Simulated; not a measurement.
# GeAg2S4Ba, a composed functional: a self-consistent calculation at fixed positions

Program: an electronic-structure code (development build), plane waves with its own PAW datasets. The cell is disordered. It was generated, and needn't be a real material.

## Input

Lengths are in Å, energies in eV and positions fractional. Keys for the starting density, mixing and convergence are left out.

```yaml
crystal:
  lattice:
    - [5.650614, -0.243434, 1.060545]
    - [0.638792, 5.043404, 0.596186]
    - [-0.574967, -1.015205, 6.326157]
  atoms:
    - { symbol: Ge, position: [0.120986, 0.329811, 0.280764] }
    - { symbol: Ag, position: [0.567838, 0.945977, 0.860761] }
    - { symbol: Ag, position: [0.658388, 0.665052, 0.304526] }
    - { symbol: S, position: [0.848476, 0.284914, 0.002458] }
    - { symbol: S, position: [0.240658, 0.362517, 0.838152] }
    - { symbol: S, position: [0.767203, 0.403227, 0.648765] }
    - { symbol: S, position: [0.252648, 0.725016, 0.103716] }
    - { symbol: Ba, position: [0.103666, 0.858282, 0.587516] }
kpoints:
  mp_grid: { grid: [3, 4, 3], shift: [0.0, 0.0, 0.0] }
magnetization:
  spin_polarized: false
scf:
  occupations: { method: tetrahedron }
  lower_state_search: "off"
hamiltonian:
  pseudopotentials: { kind: paw }
  xc: { exchange: slater, correlation: pbe }
basis:
  ecutwfc: 420
```

## Result

- Free energy: -28116.8355 eV per cell, -3514.6044 eV per atom (its zero depends on the PAW datasets)
- Valence electrons: 86
- k-points at the start of the run: 19
- Spin: not polarised

Electrons near each atom are the smooth valence density's integral over a sphere (radii in Å: Ge 1.40, Ag 1.40, S 1.32, Ba 1.40). The spheres may overlap, only waves up to 11 Å⁻¹ are summed, and the values aren't ionic charges.

| Atom | Electrons |
|---|---|
| Ge 1 | 12.62 |
| Ag 2 | 17.90 |
| Ag 3 | 17.87 |
| S 4 | 5.15 |
| S 5 | 5.10 |
| S 6 | 5.06 |
| S 7 | 5.14 |
| Ba 8 | 7.38 |

Long-wave Fourier components of the smooth valence density, as the integral over the cell of the density times exp(-iG·r), in electrons:

| h k l | d, Å | Re | Im |
|---|---|---|---|
| 0 0 1 | 6.388 | 4.92 | -6.28 |
| 1 0 0 | 5.692 | -6.39 | 7.33 |
| 0 1 0 | 5.082 | -2.83 | 8.09 |
| 1 0 1 | 4.493 | -10.4 | -8.30 |
| 0 1 -1 | 4.105 | 6.11 | -24.4 |
| 1 0 -1 | 4.042 | -8.29 | 7.71 |
| 1 1 0 | 4.013 | -21.9 | -17.4 |
| 0 1 1 | 3.860 | 11.9 | 16.9 |
| 1 -1 0 | 3.602 | 0.70 | 17.5 |
| 1 1 1 | 3.437 | -21.2 | 9.37 |
| 1 1 -1 | 3.360 | 9.26 | 1.14 |
| 1 -1 1 | 3.299 | -8.58 | -9.23 |
| 0 0 2 | 3.194 | -18.5 | 18.6 |
| 1 -1 -1 | 2.997 | -17.8 | 29.2 |

This state isn't known to be the ground state.
